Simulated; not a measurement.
# Mn2As2Zn, PBE +U: a self-consistent calculation at fixed positions

Program: an electronic-structure code (development build), plane waves with its own PAW datasets. The cell matches entry 1536588 of the Crystallography Open Database, at 0.991 times its volume per atom.

## Input

Lengths are in Å, energies in eV and positions fractional. Keys for the starting density, mixing and convergence are left out.

```yaml
crystal:
  lattice:
    - [4.086959, 0.0, 0.0]
    - [-2.043479, 3.539412, 0.0]
    - [0.0, 0.0, 6.552694]
  atoms:
    - { symbol: Mn, position: [0.3333, 0.6667, 0.36944] }
    - { symbol: Mn, position: [0.6667, 0.3333, 0.63056] }
    - { symbol: As, position: [0.3333, 0.6667, 0.76793] }
    - { symbol: As, position: [0.6667, 0.3333, 0.23207] }
    - { symbol: Zn, position: [0.0, 0.0, 0.0] }
kpoints:
  mp_grid: { grid: [5, 5, 3], shift: [0.0, 0.0, 0.5] }
magnetization:
  spin_polarized: false
scf:
  occupations: { method: fermi_dirac, width: 0.0156 }
  lower_state_search: "off"
hamiltonian:
  pseudopotentials: { kind: paw }
  xc: pbe
  hubbard:
    projectors: all-electron-ortho-atomic
    sites: [{ species: Mn, l: d, u_eff: 4.32 }]
basis:
  ecutwfc: 420
```

## Result

- Free energy: -20818.4273 eV per cell, -4163.6855 eV per atom (its zero depends on the PAW datasets)
- Energy extrapolated to zero smearing: -20818.4255 eV per cell
- Valence electrons: 72
- k-points at the start of the run: 24
- Spin: not polarised

Electrons near each atom are the smooth valence density's integral over a sphere (radii in Å: Mn 1.40, As 1.40, Zn 1.40). The spheres may overlap, only waves up to 11 Å⁻¹ are summed, and the values aren't ionic charges.

| Atom | Electrons |
|---|---|
| Mn 1 | 14.32 |
| Mn 2 | 14.32 |
| As 3 | 14.13 |
| As 4 | 14.13 |
| Zn 5 | 10.91 |

Eigenvalues of the Hubbard occupation matrices (for one spin):

- Mn 1 3d: 0.14 0.14 0.80 0.93 0.93
- Mn 2 3d: 0.14 0.14 0.80 0.93 0.93

Long-wave Fourier components of the smooth valence density, as its integral over the cell times exp(-iG·r), in electrons:

| h k l | d, Å | Re | Im |
|---|---|---|---|
| 0 0 1 | 6.553 | -4.70 | 0.00 |
| 0 1 0 | 3.539 | -13.4 | 0.00 |
| 1 0 0 | 3.539 | -13.4 | 0.00 |
| 1 -1 0 | 3.539 | -13.4 | 0.00 |
| 0 0 2 | 3.276 | -13.7 | 0.00 |
| 0 1 1 | 3.114 | 10.4 | 0.00 |
| 0 1 -1 | 3.114 | 18.9 | 0.00 |
| 1 0 1 | 3.114 | 18.9 | 0.00 |
| 1 0 -1 | 3.114 | 10.4 | 0.00 |
| 1 -1 1 | 3.114 | 10.5 | 0.00 |
| 1 -1 -1 | 3.114 | 18.9 | 0.00 |
| 0 1 2 | 2.404 | -2.44 | 0.00 |
| 0 1 -2 | 2.404 | 34.8 | 0.00 |
| 1 0 2 | 2.404 | 34.8 | 0.00 |

A later search on this cell and these settings reached a lower state, so the state above isn't the ground state.
